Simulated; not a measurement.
# Ag2Se4Ga2, r2SCAN: a self-consistent calculation at fixed positions

Program: an electronic-structure code (development build), plane waves with its own PAW datasets. The cell is a crystal's, with a point defect. It was generated, and needn't be a real material.

## Input

Lengths are in Å, energies in eV and positions fractional. Keys for the starting density, mixing and convergence are left out.

```yaml
crystal:
  lattice:
    - [0.005721, 6.027951, -0.013575]
    - [5.965664, 0.005721, -0.047612]
    - [3.02893, 3.029163, -5.412675]
  atoms:
    - { symbol: Ag, position: [0.081033, 0.069629, 0.937916] }
    - { symbol: Ag, position: [0.757629, 0.168162, 0.557265] }
    - { symbol: Se, position: [0.525684, 0.491756, 0.009266] }
    - { symbol: Ga, position: [0.211298, 0.722219, 0.553109] }
    - { symbol: Se, position: [0.359452, 0.431898, 0.754612] }
    - { symbol: Se, position: [0.592161, 0.12215, 0.200856] }
    - { symbol: Ga, position: [0.903213, 0.801006, 0.726924] }
    - { symbol: Se, position: [0.166121, 0.668519, 0.220985] }
kpoints:
  mp_grid: { grid: [4, 4, 4], shift: [0.0, 0.0, 0.5] }
magnetization:
  spin_polarized: false
scf:
  occupations: { method: fermi_dirac, width: 0.0688 }
  lower_state_search: "off"
hamiltonian:
  pseudopotentials: { kind: paw }
  xc: r2scan
basis:
  ecutwfc: 500
```

## Result

- Free energy: -44695.9430 eV per cell, -5586.9929 eV per atom (its zero depends on the PAW datasets)
- Energy extrapolated to zero smearing: -44695.9093 eV per cell
- Valence electrons: 128
- k-points at the start of the run: 32
- Spin: not polarised

Electrons near each atom are the smooth valence density's integral over a sphere (radii in Å: Ag 1.40, Se 1.40, Ga 1.40). The spheres may overlap, only waves up to 11 Å⁻¹ are summed, and the values aren't ionic charges.

| Atom | Electrons |
|---|---|
| Ag 1 | 18.25 |
| Ag 2 | 17.99 |
| Se 3 | 15.32 |
| Ga 4 | 12.82 |
| Se 5 | 15.51 |
| Se 6 | 15.21 |
| Ga 7 | 12.75 |
| Se 8 | 15.00 |

Long-wave Fourier components of the smooth valence density, as its integral over the cell times exp(-iG·r), in electrons:

| h k l | d, Å | Re | Im |
|---|---|---|---|
| 0 0 1 | 5.381 | 8.42 | 13.2 |
| 1 0 1 | 5.269 | -6.80 | 0.58 |
| 0 1 1 | 5.253 | -2.85 | -9.89 |
| 1 0 0 | 5.249 | 0.16 | -8.99 |
| 0 1 0 | 5.182 | 1.36 | -3.44 |
| 1 1 1 | 4.244 | 1.08 | -11.4 |
| 1 -1 0 | 4.236 | -1.27 | 0.44 |
| 1 1 2 | 3.356 | 55.4 | -49.1 |
| 1 -1 -1 | 3.342 | 40.8 | -46.7 |
| 1 -1 1 | 3.315 | 33.0 | 28.3 |
| 1 1 0 | 3.309 | 43.5 | 39.3 |
| 0 1 2 | 3.096 | 10.7 | -10.2 |
| 1 0 2 | 3.089 | 11.2 | 15.6 |
| 1 0 -1 | 3.077 | -6.86 | -18.2 |

This state isn't known to be the ground state.
